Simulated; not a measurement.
# Pb4, a composed functional: a self-consistent calculation at fixed positions

Program: an electronic-structure code (development build), plane waves with its own PAW datasets. The cell is strained, with displaced atoms. It was generated, and needn't be a real material.

## Input

Lengths are in Å, energies in eV and positions fractional. Keys for the starting density, mixing and convergence are left out.

```yaml
crystal:
  lattice:
    - [-2.390164, 2.469333, 4.909607]
    - [2.544634, -2.549934, 5.027142]
    - [2.426785, 2.469019, 0.018468]
  atoms:
    - { symbol: Pb, position: [0.05608, 0.004782, 0.996353] }
    - { symbol: Pb, position: [0.980469, 0.572739, 0.514944] }
    - { symbol: Pb, position: [0.497653, 0.051983, 0.707736] }
    - { symbol: Pb, position: [0.445968, 0.421136, 0.048113] }
kpoints:
  mp_grid: { grid: [2, 2, 4], shift: [0, 0, 0] }
magnetization:
  spin_polarized: false
scf:
  occupations: { method: gaussian, width: 0.0319 }
hamiltonian:
  pseudopotentials: { kind: paw }
  xc:
    exchange: pbe
    correlation: pbe
    exx: { coeff: 0.226, omega: 0.311 }
basis:
  ecutwfc: 420
```

## Result

The hybrid ran on the mesh above. Its free energy and density were then corrected to a 3×3×5 mesh, by adding the change that a PBE run showed between the two meshes.

- Free energy: -47636.6802 eV per cell, -11909.1700 eV per atom (its zero depends on the PAW datasets)
- Valence electrons: 56
- k-points at the start of the run: 12
- Spin: not polarised

Electrons near each atom are the smooth valence density's integral over a sphere (radii in Å: Pb 1.40). The spheres may overlap, only waves up to 11 Å⁻¹ are summed, and the values aren't ionic charges.

| Atom | Electrons |
|---|---|
| Pb 1 | 11.99 |
| Pb 2 | 11.98 |
| Pb 3 | 12.23 |
| Pb 4 | 12.21 |

Long-wave Fourier components of the smooth valence density, as its integral over the cell times exp(-iG·r), in electrons:

| h k l | d, Å | Re | Im |
|---|---|---|---|
| 0 1 0 | 5.834 | 1.95 | -4.40 |
| 1 0 0 | 5.652 | -0.18 | -6.49 |
| 1 1 0 | 4.966 | -3.21 | 10.8 |
| 1 -1 0 | 3.517 | 1.38 | -11.7 |
| 0 0 1 | 3.461 | 5.96 | 6.71 |
| 1 2 0 | 3.035 | 4.37 | -11.2 |
| 0 1 -1 | 2.987 | 4.95 | -14.6 |
| 1 0 1 | 2.979 | -5.77 | -10.0 |
| 0 1 1 | 2.966 | 6.83 | 2.04 |
| 2 1 0 | 2.958 | 2.46 | -12.3 |
| 1 0 -1 | 2.925 | -4.37 | -1.52 |
| 0 2 0 | 2.917 | 21.4 | -4.53 |
| 1 1 1 | 2.854 | 18.8 | -8.90 |
| 2 0 0 | 2.826 | 24.6 | 1.78 |

This state isn't known to be the ground state.
